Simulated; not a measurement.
# Ba2CoO6W, a composed functional: a self-consistent calculation at fixed positions

Program: an electronic-structure code (development build), plane waves with its own PAW datasets. The cell matches entry 1534374 of the Crystallography Open Database, at 0.982 times its volume per atom.

## Input

Lengths are in Å, energies in eV and positions fractional. Keys for the starting density, mixing and convergence are left out.

```yaml
crystal:
  lattice:
    - [0.0, 4.02694447, 4.02694447]
    - [4.02694447, 0.0, 4.02694447]
    - [4.02694447, 4.02694447, 0.0]
  atoms:
    - { symbol: Ba, position: [0.25, 0.25, 0.25] }
    - { symbol: Ba, position: [0.75, 0.75, 0.75] }
    - { symbol: Co, position: [0.0, 0.0, 0.0] }
    - { symbol: O, position: [0.738, 0.262, 0.262] }
    - { symbol: O, position: [0.262, 0.738, 0.262] }
    - { symbol: O, position: [0.262, 0.738, 0.738] }
    - { symbol: O, position: [0.738, 0.262, 0.738] }
    - { symbol: O, position: [0.262, 0.262, 0.738] }
    - { symbol: O, position: [0.738, 0.738, 0.262] }
    - { symbol: W, position: [0.5, 0.5, 0.5] }
kpoints:
  mp_grid: { grid: [4, 4, 4], shift: [0.0, 0.0, 0.0] }
magnetization:
  spin_polarized: false
scf:
  occupations: { method: gaussian, width: 0.0501 }
  lower_state_search: "off"
hamiltonian:
  pseudopotentials: { kind: paw }
  xc: { exchange: { slater: 0.44, b88: 0.56 }, correlation: pbesol }
basis:
  ecutwfc: 420
```

## Result

- Free energy: -30477.3856 eV per cell, -3047.7386 eV per atom (its zero depends on the PAW datasets)
- Energy extrapolated to zero smearing: -30477.3845 eV per cell
- Valence electrons: 87
- k-points at the start of the run: 8
- Spin: not polarised

Electrons near each atom are the smooth valence density's integral over a sphere (radii in Å: Ba 1.40, Co 1.39, O 0.95, W 1.40). The spheres may overlap, only waves up to 11 Å⁻¹ are summed, and the values aren't ionic charges.

| Atom | Electrons |
|---|---|
| Ba 1 | 7.38 |
| Ba 2 | 7.38 |
| Co 3 | 16.56 |
| O 4 | 5.71 |
| O 5 | 5.71 |
| O 6 | 5.71 |
| O 7 | 5.71 |
| O 8 | 5.71 |
| O 9 | 5.71 |
| W 10 | 13.62 |

Long-wave Fourier components of the smooth valence density, as its integral over the cell times exp(-iG·r), in electrons:

| h k l | d, Å | Re | Im |
|---|---|---|---|
| 0 0 1 | 4.650 | 2.08 | 0.00 |
| 0 1 0 | 4.650 | 2.08 | 0.00 |
| 1 0 0 | 4.650 | 2.08 | 0.00 |
| 1 1 1 | 4.650 | 2.08 | 0.00 |
| 0 1 1 | 4.027 | 23.2 | 0.00 |
| 1 0 1 | 4.027 | 23.2 | 0.00 |
| 1 1 0 | 4.027 | 23.2 | 0.00 |
| 1 2 1 | 2.848 | 16.6 | 0.00 |
| 2 1 1 | 2.848 | 16.6 | 0.00 |
| 0 1 -1 | 2.848 | 16.6 | 0.00 |
| 1 0 -1 | 2.848 | 16.6 | 0.00 |
| 1 1 2 | 2.848 | 16.6 | 0.00 |
| 1 -1 0 | 2.848 | 16.6 | 0.00 |
| 0 1 2 | 2.428 | 6.21 | 0.00 |

This state isn't known to be the ground state.
